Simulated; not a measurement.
# Al4Cd4O8, r2SCAN: a self-consistent calculation at fixed positions

Program: an electronic-structure code (development build), plane waves with its own PAW datasets. The cell is a known structure type with other elements put in, at an estimated volume. It was generated, and needn't be a real material.

## Input

Lengths are in Å, energies in eV and positions fractional. Keys for the starting density, mixing and convergence are left out.

```yaml
crystal:
  lattice:
    - [5.669616, 0.0, 0.0]
    - [0.0, 5.669616, 0.0]
    - [0.0, 0.0, 6.903333]
  atoms:
    - { symbol: Al, position: [0.176, 0.176, 0.0] }
    - { symbol: Al, position: [0.324, 0.676, 0.25] }
    - { symbol: Al, position: [0.824, 0.824, 0.5] }
    - { symbol: Al, position: [0.676, 0.324, 0.75] }
    - { symbol: Cd, position: [0.811, 0.811, 0.0] }
    - { symbol: Cd, position: [0.689, 0.311, 0.25] }
    - { symbol: Cd, position: [0.189, 0.189, 0.5] }
    - { symbol: Cd, position: [0.311, 0.689, 0.75] }
    - { symbol: O, position: [0.211, 0.835, 0.022] }
    - { symbol: O, position: [0.665, 0.711, 0.272] }
    - { symbol: O, position: [0.789, 0.165, 0.522] }
    - { symbol: O, position: [0.335, 0.289, 0.772] }
    - { symbol: O, position: [0.711, 0.665, 0.728] }
    - { symbol: O, position: [0.165, 0.789, 0.478] }
    - { symbol: O, position: [0.289, 0.335, 0.228] }
    - { symbol: O, position: [0.835, 0.211, 0.978] }
kpoints:
  mp_grid: { grid: [3, 3, 3], shift: [0.0, 0.0, 0.0] }
magnetization:
  spin_polarized: false
scf:
  occupations: { method: fermi_dirac, width: 0.0109 }
  lower_state_search: "off"
hamiltonian:
  pseudopotentials: { kind: paw }
  xc: r2scan
basis:
  ecutwfc: 500
```

## Result

- Free energy: -39790.4344 eV per cell, -2486.9022 eV per atom (its zero depends on the PAW datasets)
- Energy extrapolated to zero smearing: -39790.4332 eV per cell
- Valence electrons: 140
- k-points at the start of the run: 6
- Spin: not polarised

Electrons near each atom are the smooth valence density's integral over a sphere (radii in Å: Al 1.40, Cd 1.40, O 0.95). The spheres may overlap, only waves up to 11 Å⁻¹ are summed, and the values aren't ionic charges.

| Atom | Electrons |
|---|---|
| Al 1 | 2.78 |
| Al 2 | 2.78 |
| Al 3 | 2.78 |
| Al 4 | 2.78 |
| Cd 5 | 18.90 |
| Cd 6 | 18.90 |
| Cd 7 | 18.90 |
| Cd 8 | 18.90 |
| O 9 | 5.76 |
| O 10 | 5.76 |
| O 11 | 5.76 |
| O 12 | 5.76 |
| O 13 | 5.76 |
| O 14 | 5.76 |
| O 15 | 5.76 |
| O 16 | 5.76 |

Long-wave Fourier components of the smooth valence density, as its integral over the cell times exp(-iG·r), in electrons:

| h k l | d, Å | Re | Im |
|---|---|---|---|
| 0 1 1 | 4.381 | -24.2 | 24.2 |
| 0 1 -1 | 4.381 | 24.2 | 24.2 |
| 1 0 1 | 4.381 | 24.2 | 24.2 |
| 1 0 -1 | 4.381 | -24.2 | 24.2 |
| 1 1 0 | 4.009 | 14.7 | 0.00 |
| 1 -1 0 | 4.009 | 14.7 | 0.00 |
| 1 1 1 | 3.467 | 0.00 | 15.6 |
| 1 1 -1 | 3.467 | 0.00 | 15.6 |
| 1 -1 1 | 3.467 | -15.6 | 0.00 |
| 1 -1 -1 | 3.467 | 15.6 | 0.00 |
| 0 1 2 | 2.948 | 33.5 | 0.00 |
| 0 1 -2 | 2.948 | 33.5 | 0.00 |
| 1 0 2 | 2.948 | 33.5 | 0.00 |
| 1 0 -2 | 2.948 | 33.5 | 0.00 |

This state isn't known to be the ground state.
